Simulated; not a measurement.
# Co2YSi2, a composed functional: a self-consistent calculation at fixed positions

Program: an electronic-structure code (development build), plane waves with its own PAW datasets. The cell is a known structure type with other elements put in, then strained and with its atoms displaced. It was generated, and needn't be a real material.

## Input

Lengths are in Å, energies in eV and positions fractional. Keys for the starting density, mixing and convergence are left out.

```yaml
crystal:
  lattice:
    - [-0.0764, 3.862108, 0.036995]
    - [3.975604, -0.0764, 0.025655]
    - [1.918863, 1.848528, -4.629769]
  atoms:
    - { symbol: Co, position: [0.794701, 0.256717, 0.476034] }
    - { symbol: Co, position: [0.235597, 0.751792, 0.522938] }
    - { symbol: "Y", position: [0.971977, 0.032427, 0.988932] }
    - { symbol: Si, position: [0.367137, 0.381416, 0.229292] }
    - { symbol: Si, position: [0.607855, 0.661075, 0.754008] }
kpoints:
  mp_grid: { grid: [5, 5, 4], shift: [0.5, 0.0, 0.5] }
magnetization:
  spin_polarized: false
scf:
  occupations: { method: fermi_dirac }
  lower_state_search: "off"
hamiltonian:
  pseudopotentials: { kind: paw }
  xc: { exchange: b88, correlation: pbe }
basis:
  ecutwfc: 420
```

## Result

- Free energy: -15410.6080 eV per cell, -3082.1216 eV per atom (its zero depends on the PAW datasets)
- Energy extrapolated to zero smearing: -15410.5547 eV per cell
- Valence electrons: 53
- k-points at the start of the run: 50
- Spin: not polarised

Electrons near each atom are the smooth valence density's integral over a sphere (radii in Å: Co 1.39, Y 1.40, Si 1.40). The spheres may overlap, only waves up to 11 Å⁻¹ are summed, and the values aren't ionic charges.

| Atom | Electrons |
|---|---|
| Co 1 | 17.19 |
| Co 2 | 17.15 |
| Y 3 | 9.03 |
| Si 4 | 4.06 |
| Si 5 | 4.12 |

Long-wave Fourier components of the smooth valence density, as its integral over the cell times exp(-iG·r), in electrons:

| h k l | d, Å | Re | Im |
|---|---|---|---|
| 0 0 1 | 4.660 | -21.3 | 0.48 |
| 0 1 0 | 3.673 | 3.71 | -1.01 |
| 0 1 1 | 3.637 | -0.11 | -0.55 |
| 1 0 0 | 3.591 | 8.92 | 0.45 |
| 1 0 1 | 3.542 | 2.65 | 1.31 |
| 1 -1 0 | 2.824 | -17.7 | 3.92 |
| 1 1 1 | 2.716 | -17.5 | 3.05 |
| 0 1 -1 | 2.464 | 8.30 | -1.34 |
| 1 0 -1 | 2.443 | -2.72 | 1.20 |
| 0 1 2 | 2.431 | 10.6 | -0.41 |
| 1 -1 -1 | 2.420 | 24.9 | -0.32 |
| 1 -1 1 | 2.410 | 25.6 | 0.20 |
| 1 0 2 | 2.397 | 1.77 | 1.54 |
| 1 1 0 | 2.370 | 25.0 | -2.73 |

This state isn't known to be the ground state.
